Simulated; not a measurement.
# Ni6H2, PBE: a self-consistent calculation at fixed positions

Program: an electronic-structure code (development build), plane waves with its own PAW datasets. The cell is a known structure type with other elements put in, then strained and with its atoms displaced. It was generated, and needn't be a real material.

## Input

Lengths are in Å, energies in eV and positions fractional. Keys for the starting density, mixing and convergence are left out.

```yaml
crystal:
  lattice:
    - [4.636637, -0.100727, 0.002417]
    - [-0.084098, 3.923134, 0.021333]
    - [0.002123, 0.022443, 4.077574]
  atoms:
    - { symbol: Ni, position: [0.23805, 0.990598, 0.153991] }
    - { symbol: Ni, position: [0.744761, 0.984711, 0.155964] }
    - { symbol: Ni, position: [0.758806, 0.487602, 0.836302] }
    - { symbol: Ni, position: [0.253655, 0.511381, 0.846058] }
    - { symbol: Ni, position: [0.000518, 0.502944, 0.336666] }
    - { symbol: Ni, position: [0.501772, 0.998357, 0.662734] }
    - { symbol: H, position: [0.99731, 0.993799, 0.658323] }
    - { symbol: H, position: [0.503613, 0.499975, 0.331201] }
kpoints:
  mp_grid: { grid: [4, 5, 5], shift: [0.0, 0.5, 0.5] }
magnetization:
  spin_polarized: false
scf:
  occupations: { method: fermi_dirac }
  lower_state_search: "off"
hamiltonian:
  pseudopotentials: { kind: paw }
  xc: pbe
basis:
  ecutwfc: 420
```

## Result

- Free energy: -35065.7851 eV per cell, -4383.2231 eV per atom (its zero depends on the PAW datasets)
- Energy extrapolated to zero smearing: -35065.6063 eV per cell
- Valence electrons: 110
- k-points at the start of the run: 51
- Spin: not polarised

Electrons near each atom are the smooth valence density's integral over a sphere (radii in Å: Ni 1.38, H 0.66). The spheres may overlap, only waves up to 11 Å⁻¹ are summed, and the values aren't ionic charges.

| Atom | Electrons |
|---|---|
| Ni 1 | 17.98 |
| Ni 2 | 17.96 |
| Ni 3 | 17.96 |
| Ni 4 | 17.98 |
| Ni 5 | 17.94 |
| Ni 6 | 17.90 |
| H 7 | 0.50 |
| H 8 | 0.49 |

Long-wave Fourier components of the smooth valence density, as its integral over the cell times exp(-iG·r), in electrons:

| h k l | d, Å | Re | Im |
|---|---|---|---|
| 1 0 0 | 4.633 | 1.18 | 0.17 |
| 0 0 1 | 4.077 | 17.2 | 0.34 |
| 0 1 0 | 3.920 | -0.01 | 2.72 |
| 1 0 1 | 3.063 | 0.07 | -23.4 |
| 1 0 -1 | 3.059 | 1.04 | 21.6 |
| 1 -1 0 | 3.058 | -27.7 | 0.14 |
| 1 1 0 | 2.931 | -24.1 | 0.28 |
| 0 1 1 | 2.842 | 2.34 | -19.4 |
| 0 1 -1 | 2.811 | -1.41 | 21.2 |
| 1 -1 -1 | 2.456 | 11.5 | 3.18 |
| 1 -1 1 | 2.438 | 11.4 | -2.14 |
| 1 1 1 | 2.390 | 13.5 | 1.44 |
| 1 1 -1 | 2.370 | 12.0 | -0.79 |
| 2 0 0 | 2.317 | -22.2 | -1.04 |

This state isn't known to be the ground state.
